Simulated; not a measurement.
# Li2Au2P2Se6, r2SCAN with spin-orbit coupling: a self-consistent calculation at fixed positions

Program: an electronic-structure code (development build), plane waves with its own PAW datasets. The cell is a known structure type with other elements put in, at an estimated volume. It was generated, and needn't be a real material.

## Input

Lengths are in Å, energies in eV and positions fractional. Keys for the starting density, mixing and convergence are left out.

```yaml
crystal:
  lattice:
    - [5.768608, 3.377984, 0.0]
    - [5.768608, -3.377984, 0.0]
    - [-1.825449, -3.377984, -6.781017]
  atoms:
    - { symbol: Li, position: [0.0527, 0.28499, 0.76771] }
    - { symbol: Li, position: [0.9473, 0.71501, 0.23229] }
    - { symbol: Au, position: [0.2386, 0.7614, 0.0] }
    - { symbol: Au, position: [0.7614, 0.2386, 0.0] }
    - { symbol: P, position: [0.3787, 0.0303, 0.3484] }
    - { symbol: P, position: [0.6213, 0.9697, 0.6516] }
    - { symbol: Se, position: [0.42261, 0.2355, 0.18711] }
    - { symbol: Se, position: [0.57739, 0.7645, 0.81289] }
    - { symbol: Se, position: [0.99352, 0.80697, 0.67271] }
    - { symbol: Se, position: [0.52032, 0.67919, 0.32729] }
    - { symbol: Se, position: [0.00648, 0.19303, 0.32729] }
    - { symbol: Se, position: [0.47968, 0.32081, 0.67271] }
kpoints:
  mp_grid: { grid: [4, 3, 3], shift: [0.5, 0.0, 0.5] }
magnetization:
  noncollinear: true
  spin_orbit: true
scf:
  occupations: { method: gaussian, width: 0.0536 }
hamiltonian:
  pseudopotentials: { kind: paw_fr }
  xc: r2scan
basis:
  ecutwfc: 500
```

## Result

- Free energy: -61056.7428 eV per cell, -5088.0619 eV per atom (its zero depends on the PAW datasets)
- Energy extrapolated to zero smearing: -61056.7428 eV per cell
- Valence electrons: 150
- k-points at the start of the run: 18
- Spin: spinor wavefunctions, with every site's spin moment under 0.01 μB

Electrons near each atom are the smooth valence density's integral over a sphere (radii in Å: Li 1.40, Au 1.40, P 1.39, Se 1.40). The spheres may overlap, only waves up to 11 Å⁻¹ are summed, and the values aren't ionic charges.

| Atom | Electrons |
|---|---|
| Li 1 | 2.18 |
| Li 2 | 2.18 |
| Au 3 | 18.09 |
| Au 4 | 18.09 |
| P 5 | 5.76 |
| P 6 | 5.76 |
| Se 7 | 15.28 |
| Se 8 | 15.28 |
| Se 9 | 15.47 |
| Se 10 | 15.47 |
| Se 11 | 15.47 |
| Se 12 | 15.47 |

Long-wave Fourier components of the smooth valence density, as its integral over the cell times exp(-iG·r), in electrons:

| h k l | d, Å | Re | Im |
|---|---|---|---|
| 0 0 1 | 6.781 | 14.1 | 0.00 |
| 0 1 0 | 5.593 | 8.81 | 0.00 |
| 1 0 -1 | 5.593 | 8.81 | 0.00 |
| 1 1 0 | 5.570 | 26.2 | 0.00 |
| 0 1 1 | 5.074 | -22.6 | 0.00 |
| 1 0 0 | 5.074 | -22.6 | 0.00 |
| 1 1 -1 | 4.987 | 44.6 | 0.00 |
| 1 1 1 | 3.842 | -3.92 | 0.00 |
| 1 0 -2 | 3.819 | 21.5 | 0.00 |
| 0 1 -1 | 3.819 | 21.5 | 0.00 |
| 0 0 2 | 3.390 | -21.9 | 0.00 |
| 1 -1 -1 | 3.378 | -41.0 | 0.00 |
| 0 1 2 | 3.348 | -13.4 | 0.00 |
| 1 0 1 | 3.348 | -13.4 | 0.00 |

This state isn't known to be the ground state.
